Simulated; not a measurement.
# O3PbTi, r2SCAN with spin-orbit coupling: a self-consistent calculation at fixed positions

Program: an electronic-structure code (development build), plane waves with its own PAW datasets. The cell is strained, with displaced atoms. It was generated, and needn't be a real material.

## Input

Lengths are in Å, energies in eV and positions fractional. Keys for the starting density, mixing and convergence are left out.

```yaml
crystal:
  lattice:
    - [3.90923664, -0.06120042, -0.03547674]
    - [-0.06120042, 3.9981174, 0.05692635]
    - [-0.03757505, 0.06029332, 4.25095275]
  atoms:
    - { symbol: O, position: [0.48920818, 0.99903236, 0.60896604] }
    - { symbol: O, position: [0.00472251, 0.507228, 0.6072829] }
    - { symbol: O, position: [0.50276343, 0.49972843, 0.13598296] }
    - { symbol: Pb, position: [0.00326195, 0.9974263, 0.00639243] }
    - { symbol: Ti, position: [0.49227986, 0.50709462, 0.52852165] }
kpoints:
  mp_grid: { grid: [5, 5, 4], shift: [0.0, 0.5, 0.5] }
magnetization:
  noncollinear: true
  spin_orbit: true
scf:
  occupations: { method: fermi_dirac }
hamiltonian:
  pseudopotentials: { kind: paw_fr }
  xc: r2scan
basis:
  ecutwfc: 500
```

## Result

- Free energy: -16101.0715 eV per cell, -3220.2143 eV per atom (its zero depends on the PAW datasets)
- Energy extrapolated to zero smearing: -16101.0715 eV per cell
- Valence electrons: 44
- k-points at the start of the run: 50
- Spin: spinor wavefunctions, with every site's spin moment under 0.01 μB

Electrons near each atom are the smooth valence density's integral over a sphere (radii in Å: O 0.95, Pb 1.40, Ti 1.40). The spheres may overlap, only waves up to 11 Å⁻¹ are summed, and the values aren't ionic charges.

| Atom | Electrons |
|---|---|
| O 1 | 5.70 |
| O 2 | 5.72 |
| O 3 | 5.78 |
| Pb 4 | 11.78 |
| Ti 5 | 12.18 |

Long-wave Fourier components of the smooth valence density, as the integral over the cell of the density times exp(-iG·r), in electrons:

| h k l | d, Å | Re | Im |
|---|---|---|---|
| 0 0 1 | 4.249 | -3.77 | 3.80 |
| 0 1 0 | 3.995 | -4.32 | 0.80 |
| 1 0 0 | 3.907 | -4.31 | -1.02 |
| 0 1 1 | 2.952 | 11.2 | 1.49 |
| 1 0 -1 | 2.901 | 10.7 | -1.20 |
| 0 1 -1 | 2.871 | 11.3 | -2.20 |
| 1 0 1 | 2.852 | 11.3 | 2.32 |
| 1 -1 0 | 2.837 | 9.44 | -0.03 |
| 1 1 0 | 2.752 | 9.21 | -0.06 |
| 1 -1 -1 | 2.396 | 8.29 | 6.29 |
| 1 -1 1 | 2.325 | 7.98 | -7.19 |
| 1 1 1 | 2.317 | 7.84 | -6.70 |
| 1 1 -1 | 2.302 | 7.87 | 6.47 |
| 0 0 2 | 2.125 | 10.4 | -11.9 |

This state isn't known to be the ground state.
